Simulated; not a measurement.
# EuO, PBE +U with spin-orbit coupling: a self-consistent calculation at fixed positions

Program: an electronic-structure code (development build), plane waves with its own PAW datasets. The cell is a known structure type with other elements put in, at an estimated volume. It was generated, and needn't be a real material.

## Input

Lengths are in Å, energies in eV and positions fractional. Keys for the starting density, mixing and convergence are left out.

```yaml
crystal:
  lattice:
    - [0.0, 2.55329432, 2.55329432]
    - [2.55329432, 0.0, 2.55329432]
    - [2.55329432, 2.55329432, 0.0]
  atoms:
    - { symbol: Eu, position: [0.0, 0.0, 0.0] }
    - { symbol: O, position: [0.5, 0.5, 0.5] }
kpoints:
  mp_grid: { grid: [6, 6, 6], shift: [0.0, 0.0, 0.0] }
magnetization:
  noncollinear: true
  spin_orbit: true
scf:
  occupations: { method: fermi_dirac }
hamiltonian:
  pseudopotentials: { kind: paw_fr }
  xc: pbe
  hubbard:
    projectors: all-electron-ortho-atomic
    sites: [{ species: Eu, l: f, u_eff: 6.63 }]
basis:
  ecutwfc: 420
```

## Result

- Free energy: -9339.2881 eV per cell, -4669.6441 eV per atom (its zero depends on the PAW datasets)
- Energy extrapolated to zero smearing: -9339.2693 eV per cell
- Valence electrons: 23
- k-points at the start of the run: 16
- Spin: spinor wavefunctions, with every site's spin moment under 0.01 μB

Electrons near each atom are the smooth valence density's integral over a sphere (radii in Å: Eu 1.40, O 0.95). The spheres may overlap, only waves up to 11 Å⁻¹ are summed, and the values aren't ionic charges.

| Atom | Electrons |
|---|---|
| Eu 1 | 14.70 |
| O 2 | 5.59 |

Eigenvalues of the Hubbard occupation matrices (spin and orbital together):

- Eu 1 4f: 0.01 0.01 0.01 0.01 0.03 0.03 0.03 0.03 1.00 1.00 1.00 1.00 1.00 1.00

Long-wave Fourier components of the smooth valence density, as its integral over the cell times exp(-iG·r), in electrons:

| h k l | d, Å | Re | Im |
|---|---|---|---|
| 0 1 0 | 2.948 | 4.95 | 0.00 |
| 1 0 0 | 2.948 | 4.95 | 0.00 |
| 1 1 1 | 2.948 | 4.95 | 0.00 |
| 0 0 1 | 2.948 | 4.95 | 0.00 |
| 0 1 1 | 2.553 | 12.1 | 0.00 |
| 1 0 1 | 2.553 | 12.1 | 0.00 |
| 1 1 0 | 2.553 | 12.1 | 0.00 |
| 1 -1 0 | 1.806 | 7.36 | 0.00 |
| 0 1 -1 | 1.806 | 7.36 | 0.00 |
| 1 0 -1 | 1.806 | 7.36 | 0.00 |
| 1 2 1 | 1.806 | 7.36 | 0.00 |
| 2 1 1 | 1.806 | 7.36 | 0.00 |
| 1 1 2 | 1.806 | 7.36 | 0.00 |
| 0 1 2 | 1.540 | 1.52 | 0.00 |

A later search on this cell and these settings reached a state 3234 meV per atom lower, so the state above isn't the ground state.
